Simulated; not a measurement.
# MnCuAg2S4, PBE with spin-orbit coupling: a self-consistent calculation at fixed positions

Program: an electronic-structure code (development build), plane waves with its own PAW datasets. The cell is a known structure type with other elements put in, at an estimated volume. It was generated, and needn't be a real material.

## Input

Lengths are in Å, energies in eV and positions fractional. Keys for the starting density, mixing and convergence are left out.

```yaml
crystal:
  lattice:
    - [0.0, 5.58308591, 0.0]
    - [5.58308591, 0.0, 0.0]
    - [2.79154295, 2.79154295, -5.33019338]
  atoms:
    - { symbol: Mn, position: [0.0, 0.0, 0.0], spin: 4.5, spin_axis: [-0.60002, 0.13673, -0.78821] }
    - { symbol: Cu, position: [0.5, 0.5, 0.0], spin: 1, spin_axis: [-0.60002, 0.13673, -0.78821] }
    - { symbol: Ag, position: [0.25, 0.75, 0.5] }
    - { symbol: Ag, position: [0.75, 0.25, 0.5] }
    - { symbol: S, position: [0.377, 0.377, 0.736] }
    - { symbol: S, position: [0.623, 0.113, 0.264] }
    - { symbol: S, position: [0.887, 0.887, 0.736] }
    - { symbol: S, position: [0.113, 0.623, 0.264] }
kpoints:
  mp_grid: { grid: [4, 4, 4], shift: [0.0, 0.0, 0.5] }
magnetization:
  noncollinear: true
  spin_orbit: true
scf:
  occupations: { method: fermi_dirac }
hamiltonian:
  pseudopotentials: { kind: paw_fr }
  xc: pbe
basis:
  ecutwfc: 420
```

## Result

- Free energy: -29319.0348 eV per cell, -3664.8793 eV per atom (its zero depends on the PAW datasets)
- Energy extrapolated to zero smearing: -29318.9441 eV per cell
- Valence electrons: 96
- k-points at the start of the run: 64
- Spin: spinor wavefunctions
- Total spin moment of the cell: about (-2.6, 0.6, -0.3) μB

Electrons near each atom are the smooth valence density's integral over a sphere (radii in Å: Mn 1.40, Cu 1.40, Ag 1.40, S 1.32). The spheres may overlap, only waves up to 11 Å⁻¹ are summed, and the values aren't ionic charges. The spin moments are the program's own, under a smooth weight round each atom that overlaps its neighbours', so an atom can show some of a neighbour's spin and they needn't add up to the total.

| Atom | Electrons | Spin moment (x, y, z), μB |
|---|---|---|
| Mn 1 | 14.18 | -3.24, 0.74, -0.42 |
| Cu 2 | 18.29 | 0.17, -0.04, 0.02 |
| Ag 3 | 18.37 | 0.12, -0.03, 0.02 |
| Ag 4 | 18.37 | 0.12, -0.03, 0.02 |
| S 5 | 5.44 | 0.11, -0.03, 0.01 |
| S 6 | 5.44 | 0.11, -0.03, 0.01 |
| S 7 | 5.44 | 0.11, -0.03, 0.01 |
| S 8 | 5.44 | 0.11, -0.03, 0.01 |

Long-wave Fourier components of the smooth valence density, as its integral over the cell times exp(-iG·r), in electrons:

| h k l | d, Å | Re | Im |
|---|---|---|---|
| 0 0 1 | 5.330 | -4.21 | 0.00 |
| 0 1 0 | 4.946 | -3.86 | 0.00 |
| 1 0 0 | 4.946 | -3.85 | 0.00 |
| 0 1 1 | 4.946 | -3.85 | 0.00 |
| 1 0 1 | 4.946 | -3.85 | 0.00 |
| 1 1 1 | 3.948 | -1.65 | 0.00 |
| 1 -1 0 | 3.948 | -1.65 | 0.00 |
| 1 1 0 | 3.172 | 51.6 | 11.4 |
| 1 -1 1 | 3.172 | 51.6 | 11.4 |
| 1 -1 -1 | 3.172 | 51.6 | -11.4 |
| 1 1 2 | 3.172 | 51.6 | -11.4 |
| 0 1 -1 | 2.998 | -4.50 | 0.00 |
| 1 0 -1 | 2.998 | -4.50 | 0.00 |
| 0 1 2 | 2.998 | -4.50 | 0.00 |

This state isn't known to be the ground state.
